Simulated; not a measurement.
# Ag2Th, PBE: a self-consistent calculation at fixed positions

Program: an electronic-structure code (development build), plane waves with its own PAW datasets. The cell is a known structure type with other elements put in, at an estimated volume. It was generated, and needn't be a real material.

## Input

Lengths are in Å, energies in eV and positions fractional. Keys for the starting density, mixing and convergence are left out.

```yaml
crystal:
  lattice:
    - [0.0, 4.290866, 0.0]
    - [4.290866, 0.0, 0.0]
    - [2.145433, 2.145433, -4.998997]
  atoms:
    - { symbol: Ag, position: [0.75, 0.25, 0.5] }
    - { symbol: Ag, position: [0.25, 0.75, 0.5] }
    - { symbol: Th, position: [0.0, 0.0, 0.0] }
kpoints:
  mp_grid: { grid: [5, 5, 4], shift: [0.0, 0.0, 0.5] }
magnetization:
  spin_polarized: false
scf:
  occupations: { method: fermi_dirac }
  lower_state_search: "off"
hamiltonian:
  pseudopotentials: { kind: paw }
  xc: pbe
basis:
  ecutwfc: 420
```

## Result

- Free energy: -28413.8405 eV per cell, -9471.2802 eV per atom (its zero depends on the PAW datasets)
- Energy extrapolated to zero smearing: -28413.7982 eV per cell
- Valence electrons: 50
- k-points at the start of the run: 30
- Spin: not polarised

Electrons near each atom are the smooth valence density's integral over a sphere (radii in Å: Ag 1.40, Th 1.40). The spheres may overlap, only waves up to 11 Å⁻¹ are summed, and the values aren't ionic charges.

| Atom | Electrons |
|---|---|
| Ag 1 | 18.00 |
| Ag 2 | 18.00 |
| Th 3 | 8.35 |

Long-wave Fourier components of the smooth valence density, as the integral over the cell of the density times exp(-iG·r), in electrons:

| h k l | d, Å | Re | Im |
|---|---|---|---|
| 0 0 1 | 4.999 | -24.9 | 0.00 |
| 0 1 0 | 3.943 | 5.77 | 0.00 |
| 0 1 1 | 3.943 | 5.77 | 0.00 |
| 1 0 0 | 3.943 | 5.77 | 0.00 |
| 1 0 1 | 3.943 | 5.77 | 0.00 |
| 1 1 1 | 3.034 | -21.6 | 0.00 |
| 1 -1 0 | 3.034 | -21.6 | 0.00 |
| 0 1 2 | 2.632 | 2.83 | 0.00 |
| 0 1 -1 | 2.632 | 2.83 | 0.00 |
| 1 0 2 | 2.632 | 2.83 | 0.00 |
| 1 0 -1 | 2.632 | 2.83 | 0.00 |
| 1 1 0 | 2.594 | 25.0 | 0.00 |
| 1 1 2 | 2.594 | 25.0 | 0.00 |
| 1 -1 1 | 2.594 | 25.0 | 0.00 |

This state isn't known to be the ground state.
